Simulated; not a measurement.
# Ca7N2Cu3, r2SCAN: a self-consistent calculation at fixed positions

Program: an electronic-structure code (development build), plane waves with its own PAW datasets. The cell is a known structure type with other elements put in, at an estimated volume. It was generated, and needn't be a real material.

## Input

Lengths are in Å, energies in eV and positions fractional. Keys for the starting density, mixing and convergence are left out.

```yaml
crystal:
  lattice:
    - [4.624321, 0.0, 0.0]
    - [2.312161, -11.683631, 0.0]
    - [0.0, 0.0, -4.605447]
  atoms:
    - { symbol: Ca, position: [0.0, 0.0, 0.0] }
    - { symbol: "N", position: [0.1027, 0.7946, 0.0] }
    - { symbol: "N", position: [0.8973, 0.2054, 0.0] }
    - { symbol: Ca, position: [0.40004, 0.19992, 0.0] }
    - { symbol: Ca, position: [0.59996, 0.80008, 0.0] }
    - { symbol: Ca, position: [0.1982, 0.6036, 0.0] }
    - { symbol: Ca, position: [0.8018, 0.3964, 0.0] }
    - { symbol: Cu, position: [0.29317, 0.41366, 0.5] }
    - { symbol: Cu, position: [0.70683, 0.58634, 0.5] }
    - { symbol: Cu, position: [0.5, 0.0, 0.5] }
    - { symbol: Ca, position: [0.0998, 0.8004, 0.5] }
    - { symbol: Ca, position: [0.9002, 0.1996, 0.5] }
kpoints:
  mp_grid: { grid: [4, 2, 4], shift: [0.0, 0.0, 0.5] }
magnetization:
  spin_polarized: false
scf:
  occupations: { method: fermi_dirac }
  lower_state_search: "off"
hamiltonian:
  pseudopotentials: { kind: paw }
  xc: r2scan
basis:
  ecutwfc: 500
```

## Result

- Free energy: -33419.0855 eV per cell, -2784.9238 eV per atom (its zero depends on the PAW datasets)
- Energy extrapolated to zero smearing: -33418.9650 eV per cell
- Valence electrons: 137
- k-points at the start of the run: 12
- Spin: not polarised

Electrons near each atom are the smooth valence density's integral over a sphere (radii in Å: Ca 1.40, N 1.02, Cu 1.40). The spheres may overlap, only waves up to 11 Å⁻¹ are summed, and the values aren't ionic charges.

| Atom | Electrons |
|---|---|
| Ca 1 | 8.60 |
| N 2 | 4.95 |
| N 3 | 4.95 |
| Ca 4 | 8.61 |
| Ca 5 | 8.61 |
| Ca 6 | 8.57 |
| Ca 7 | 8.57 |
| Cu 8 | 18.26 |
| Cu 9 | 18.26 |
| Cu 10 | 18.33 |
| Ca 11 | 8.63 |
| Ca 12 | 8.63 |

Long-wave Fourier components of the smooth valence density, as its integral over the cell times exp(-iG·r), in electrons:

| h k l | d, Å | Re | Im |
|---|---|---|---|
| 0 1 0 | 11.684 | -4.36 | 0.00 |
| 0 2 0 | 5.842 | 12.1 | 0.00 |
| 0 0 1 | 4.605 | -19.3 | 0.00 |
| 1 1 0 | 4.536 | -6.56 | 0.00 |
| 1 0 0 | 4.536 | -6.56 | 0.00 |
| 0 1 1 | 4.285 | 10.1 | 0.00 |
| 0 1 -1 | 4.285 | 10.1 | 0.00 |
| 1 2 0 | 3.976 | -0.17 | 0.00 |
| 1 -1 0 | 3.976 | -0.17 | 0.00 |
| 0 3 0 | 3.894 | 1.44 | 0.00 |
| 0 2 1 | 3.617 | -27.6 | 0.00 |
| 0 2 -1 | 3.617 | -27.6 | 0.00 |
| 1 -2 0 | 3.287 | -34.6 | 0.00 |
| 1 3 0 | 3.287 | -34.7 | 0.00 |

This state isn't known to be the ground state.
